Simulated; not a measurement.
# Co4Cl2, r2SCAN +U with spin-orbit coupling: a self-consistent calculation at fixed positions

Program: an electronic-structure code (development build), plane waves with its own PAW datasets. The cell is a known structure type with other elements put in, then strained and with its atoms displaced. It was generated, and needn't be a real material.

## Input

Lengths are in Å, energies in eV and positions fractional. Keys for the starting density, mixing and convergence are left out.

```yaml
crystal:
  lattice:
    - [3.342877, -0.051344, -0.008998]
    - [-0.078809, 5.052842, 0.032975]
    - [-0.013576, 0.032413, 5.214921]
  atoms:
    - { symbol: Co, position: [0.970409, 0.342327, 0.244494], spin: 3, spin_axis: [0.99988, -0.01536, -0.00269] }
    - { symbol: Co, position: [0.538469, 0.150005, 0.784142], spin: 3, spin_axis: [0.99988, -0.01536, -0.00269] }
    - { symbol: Co, position: [0.998959, 0.667247, 0.755973], spin: 3, spin_axis: [0.99988, -0.01536, -0.00269] }
    - { symbol: Co, position: [0.487842, 0.855371, 0.219594], spin: 3, spin_axis: [0.99988, -0.01536, -0.00269] }
    - { symbol: Cl, position: [0.95289, 0.981133, 0.993368] }
    - { symbol: Cl, position: [0.522904, 0.526131, 0.505396] }
kpoints:
  mp_grid: { grid: [5, 4, 4], shift: [0.0, 0.5, 0.5] }
magnetization:
  noncollinear: true
  spin_orbit: true
scf:
  occupations: { method: fermi_dirac, width: 0.0786 }
hamiltonian:
  pseudopotentials: { kind: paw_fr }
  xc: r2scan
  hubbard:
    projectors: all-electron-ortho-atomic
    sites: [{ species: Co, l: d, u_eff: 1.09 }]
basis:
  ecutwfc: 500
```

## Result

- Free energy: -22679.6533 eV per cell, -3779.9422 eV per atom (its zero depends on the PAW datasets)
- Energy extrapolated to zero smearing: -22679.6425 eV per cell
- Valence electrons: 82
- k-points at the start of the run: 80
- Spin: spinor wavefunctions
- Total spin moment of the cell: about (6.1, -0.1, 0.0) μB

Electrons near each atom are the smooth valence density's integral over a sphere (radii in Å: Co 1.39, Cl 1.28). The spheres may overlap, only waves up to 11 Å⁻¹ are summed, and the values aren't ionic charges. The spin moments are the program's own, under a smooth weight round each atom that overlaps its neighbours', so an atom can show some of a neighbour's spin and they needn't add up to the total.

| Atom | Electrons | Spin moment (x, y, z), μB |
|---|---|---|
| Co 1 | 16.41 | 1.65, -0.03, -0.01 |
| Co 2 | 16.82 | 1.54, -0.02, -0.01 |
| Co 3 | 16.88 | 1.55, -0.02, 0.00 |
| Co 4 | 16.92 | 1.54, -0.02, 0.00 |
| Cl 5 | 7.15 | 0.16, 0.00, 0.00 |
| Cl 6 | 6.64 | 0.08, 0.00, 0.00 |

Eigenvalues of the Hubbard occupation matrices (spin and orbital together):

- Co 1 3d: 0.10 0.19 0.89 0.94 0.95 0.95 0.97 0.98 0.98 0.99
- Co 2 3d: 0.14 0.30 0.88 0.91 0.92 0.94 0.97 0.97 0.98 0.99
- Co 3 3d: 0.14 0.33 0.84 0.91 0.93 0.95 0.96 0.97 0.98 0.98
- Co 4 3d: 0.19 0.27 0.88 0.90 0.94 0.94 0.96 0.97 0.98 0.98

Long-wave Fourier components of the smooth valence density, as its integral over the cell times exp(-iG·r), in electrons:

| h k l | d, Å | Re | Im |
|---|---|---|---|
| 0 0 1 | 5.215 | 7.26 | 0.35 |
| 0 1 0 | 5.051 | 2.43 | 1.69 |
| 0 1 1 | 3.651 | 9.21 | -0.11 |
| 0 1 -1 | 3.605 | 13.0 | -0.77 |
| 1 0 0 | 3.342 | 0.05 | 6.52 |
| 1 -1 0 | 2.827 | -25.8 | 0.06 |
| 1 0 -1 | 2.820 | 3.79 | 0.31 |
| 1 0 1 | 2.807 | 0.43 | 1.63 |
| 1 1 0 | 2.748 | -16.2 | 0.80 |
| 0 0 2 | 2.607 | -39.2 | 0.64 |
| 0 2 0 | 2.525 | -11.6 | 0.59 |
| 1 -1 -1 | 2.497 | -37.4 | -1.06 |
| 1 -1 1 | 2.474 | 29.4 | 1.81 |
| 1 1 1 | 2.434 | -41.8 | 3.06 |

This state isn't known to be the ground state.
